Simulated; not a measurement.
# Tb2Mn2Si2, PBE: a self-consistent calculation at fixed positions

Program: an electronic-structure code (development build), plane waves with its own PAW datasets. The cell matches entry 1540847 of the Crystallography Open Database, at 1.025 times its volume per atom.

## Input

Lengths are in Å, energies in eV and positions fractional. Keys for the starting density, mixing and convergence are left out.

```yaml
crystal:
  lattice:
    - [4.04037077, 0.0, 0.0]
    - [0.0, 4.04037077, 0.0]
    - [0.0, 0.0, 7.19139613]
  atoms:
    - { symbol: Tb, position: [0.0, 0.5, 0.666], spin: 6.0 }
    - { symbol: Tb, position: [0.5, 0.0, 0.334], spin: -6.0 }
    - { symbol: Mn, position: [0.0, 0.0, 0.0], spin: 4.5 }
    - { symbol: Mn, position: [0.5, 0.5, 0.0], spin: -4.5 }
    - { symbol: Si, position: [0.0, 0.5, 0.216] }
    - { symbol: Si, position: [0.5, 0.0, 0.784] }
kpoints:
  mp_grid: { grid: [5, 5, 3], shift: [0.5, 0.5, 0.0] }
magnetization:
  spin_polarized: true
scf:
  occupations: { method: fermi_dirac }
hamiltonian:
  pseudopotentials: { kind: paw }
  xc: pbe
basis:
  ecutwfc: 420
```

## Result

- Free energy: -28959.9734 eV per cell, -4826.6622 eV per atom (its zero depends on the PAW datasets)
- Energy extrapolated to zero smearing: -28959.7052 eV per cell
- Valence electrons: 76
- k-points at the start of the run: 18
- Spin: collinear
- Total spin moment of the cell: about 0.0 μB

Electrons near each atom are the smooth valence density's integral over a sphere (radii in Å: Tb 1.40, Mn 1.40, Si 1.40). The spheres may overlap, only waves up to 11 Å⁻¹ are summed, and the values aren't ionic charges. The spin moments are the program's own, from other spheres that don't overlap.

| Atom | Electrons | Spin moment, μB |
|---|---|---|
| Tb 1 | 16.77 | 5.89 |
| Tb 2 | 16.77 | -5.90 |
| Mn 3 | 14.46 | 2.84 |
| Mn 4 | 14.46 | -2.84 |
| Si 5 | 3.49 | 0.01 |
| Si 6 | 3.49 | -0.01 |

Long-wave Fourier components of the smooth valence density, as its integral over the cell times exp(-iG·r), in electrons:

| h k l | d, Å | Re | Im |
|---|---|---|---|
| 0 0 1 | 7.191 | 12.1 | 0.00 |
| 0 0 2 | 3.596 | 6.80 | 0.00 |
| 0 1 1 | 3.522 | 0.00 | -19.1 |
| 0 1 -1 | 3.522 | 0.00 | 19.1 |
| 1 0 1 | 3.522 | 0.00 | 19.1 |
| 1 0 -1 | 3.522 | 0.00 | -19.1 |
| 1 1 0 | 2.857 | -3.86 | 0.00 |
| 1 -1 0 | 2.857 | -3.86 | 0.00 |
| 0 1 2 | 2.686 | 0.00 | 18.8 |
| 0 1 -2 | 2.686 | 0.00 | -18.8 |
| 1 0 2 | 2.686 | 0.00 | -18.9 |
| 1 0 -2 | 2.686 | 0.00 | 18.9 |
| 1 1 1 | 2.655 | 29.3 | 0.00 |
| 1 1 -1 | 2.655 | 29.3 | 0.00 |

A later search on this cell and these settings reached a state 7.7 meV per atom lower, so the state above isn't the ground state. An open f shell has many self-consistent states, and a run often ends in a higher one.
